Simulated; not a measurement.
# Ba4S12, a composed functional: a self-consistent calculation at fixed positions

Program: an electronic-structure code (development build), plane waves with its own PAW datasets. The cell is strained, with displaced atoms. It was generated, and needn't be a real material.

## Input

Lengths are in Å, energies in eV and positions fractional. Keys for the starting density, mixing and convergence are left out.

```yaml
crystal:
  lattice:
    - [8.168248, -0.039731, 0.005664]
    - [-0.046035, 9.587565, 0.002285]
    - [0.003281, 0.001143, 4.776894]
  atoms:
    - { symbol: Ba, position: [0.000389, 0.992907, 0.994483] }
    - { symbol: Ba, position: [0.49511, 0.502796, 0.005709] }
    - { symbol: Ba, position: [0.998816, 0.500375, 0.992489] }
    - { symbol: Ba, position: [0.498563, 0.004675, 0.011983] }
    - { symbol: S, position: [0.254922, 0.245664, 0.005452] }
    - { symbol: S, position: [0.758754, 0.748331, 0.984476] }
    - { symbol: S, position: [0.741007, 0.267849, 0.01509] }
    - { symbol: S, position: [0.245481, 0.742955, 0.010745] }
    - { symbol: S, position: [0.256796, 0.497, 0.515427] }
    - { symbol: S, position: [0.740454, 0.486547, 0.49916] }
    - { symbol: S, position: [0.749402, 3.1e-05, 0.501758] }
    - { symbol: S, position: [0.249418, 0.998503, 0.523052] }
    - { symbol: S, position: [0.119711, 0.321636, 0.380194] }
    - { symbol: S, position: [0.869242, 0.699317, 0.373232] }
    - { symbol: S, position: [0.612349, 0.193359, 0.638048] }
    - { symbol: S, position: [0.392744, 0.81387, 0.637933] }
kpoints:
  mp_grid: { grid: [3, 2, 4], shift: [0.0, 0.5, 0.5] }
magnetization:
  spin_polarized: false
scf:
  occupations: { method: fermi_dirac }
  lower_state_search: "off"
hamiltonian:
  pseudopotentials: { kind: paw }
  xc: { exchange: { b88: 0.56, rpbe: 0.44 }, correlation: pbe }
basis:
  ecutwfc: 420
```

## Result

- Free energy: -34746.5492 eV per cell, -2171.6593 eV per atom (its zero depends on the PAW datasets)
- Energy extrapolated to zero smearing: -34746.5426 eV per cell
- Valence electrons: 112
- k-points at the start of the run: 12
- Spin: not polarised

Electrons near each atom are the smooth valence density's integral over a sphere (radii in Å: Ba 1.40, S 1.32). The spheres may overlap, only waves up to 11 Å⁻¹ are summed, and the values aren't ionic charges.

| Atom | Electrons |
|---|---|
| Ba 1 | 7.40 |
| Ba 2 | 7.43 |
| Ba 3 | 7.53 |
| Ba 4 | 7.55 |
| S 5 | 5.31 |
| S 6 | 5.40 |
| S 7 | 5.33 |
| S 8 | 5.30 |
| S 9 | 5.41 |
| S 10 | 5.22 |
| S 11 | 5.28 |
| S 12 | 5.32 |
| S 13 | 5.44 |
| S 14 | 5.34 |
| S 15 | 5.34 |
| S 16 | 5.35 |

Long-wave Fourier components of the smooth valence density, as its integral over the cell times exp(-iG·r), in electrons:

| h k l | d, Å | Re | Im |
|---|---|---|---|
| 0 1 0 | 9.587 | -0.83 | -0.01 |
| 1 0 0 | 8.168 | -1.30 | 0.06 |
| 1 -1 0 | 6.247 | -4.81 | -1.44 |
| 1 1 0 | 6.188 | -5.33 | 1.08 |
| 0 2 0 | 4.794 | 12.9 | 2.28 |
| 0 0 1 | 4.777 | 13.5 | 0.99 |
| 0 1 1 | 4.276 | -0.69 | 4.91 |
| 0 1 -1 | 4.275 | 0.01 | -3.73 |
| 1 -2 0 | 4.152 | -5.15 | -2.20 |
| 1 0 1 | 4.126 | 0.96 | -7.44 |
| 1 0 -1 | 4.121 | -0.31 | 6.65 |
| 1 2 0 | 4.117 | 5.13 | 0.28 |
| 2 0 0 | 4.084 | -8.14 | 0.23 |
| 1 -1 1 | 3.796 | 2.07 | -7.03 |

This state isn't known to be the ground state.
